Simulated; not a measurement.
# Te, PBE: a self-consistent calculation at fixed positions

Program: an electronic-structure code (development build), plane waves with its own PAW datasets. The system is an isolated atom, molecule or cluster in a periodic box.

## Input

Lengths are in Å, energies in eV and positions fractional. Keys for the starting density, mixing and convergence are left out.

```yaml
crystal:
  lattice:
    - [10.93501, 0.0, 0.0]
    - [0.0, 8.297611, 0.0]
    - [0.0, 0.0, 10.807281]
  atoms:
    - { symbol: Te, position: [0.884316, 0.378879, 0.970173] }
kpoints:
  mp_grid: { grid: [1, 1, 1], shift: [0.0, 0.0, 0.0] }
magnetization:
  spin_polarized: false
scf:
  occupations: { method: fermi_dirac }
  lower_state_search: "off"
hamiltonian:
  pseudopotentials: { kind: paw }
  xc: pbe
basis:
  ecutwfc: 420
```

## Result

- Free energy: -6977.2023 eV per cell, -6977.2023 eV per atom (its zero depends on the PAW datasets)
- Energy extrapolated to zero smearing: -6977.0113 eV per cell
- Valence electrons: 16
- k-points at the start of the run: 1
- Spin: not polarised

Electrons near each atom are the smooth valence density's integral over a sphere (radii in Å: Te 1.40). The spheres may overlap, only waves up to 11 Å⁻¹ are summed, and the values aren't ionic charges.

| Atom | Electrons |
|---|---|
| Te 1 | 13.81 |

Long-wave Fourier components of the smooth valence density, as its integral over the cell times exp(-iG·r), in electrons:

| h k l | d, Å | Re | Im |
|---|---|---|---|
| 1 0 0 | 10.935 | 11.4 | 10.1 |
| 0 0 1 | 10.807 | 14.9 | 2.83 |
| 0 1 0 | 8.298 | -10.6 | -10.1 |
| 1 0 1 | 7.687 | 8.83 | 11.5 |
| 1 0 -1 | 7.687 | 12.4 | 7.43 |
| 1 1 0 | 6.610 | -1.16 | -13.9 |
| 1 -1 0 | 6.610 | -14.0 | 0.48 |
| 0 1 1 | 6.582 | -8.15 | -11.4 |
| 0 1 -1 | 6.582 | -11.7 | -7.58 |
| 1 1 1 | 5.639 | 1.39 | -13.3 |
| 1 1 -1 | 5.639 | -3.57 | -12.9 |
| 1 -1 1 | 5.639 | -13.2 | -2.04 |
| 1 -1 -1 | 5.639 | -13.0 | 2.94 |
| 2 0 0 | 5.468 | 1.54 | 13.1 |

This state isn't known to be the ground state.
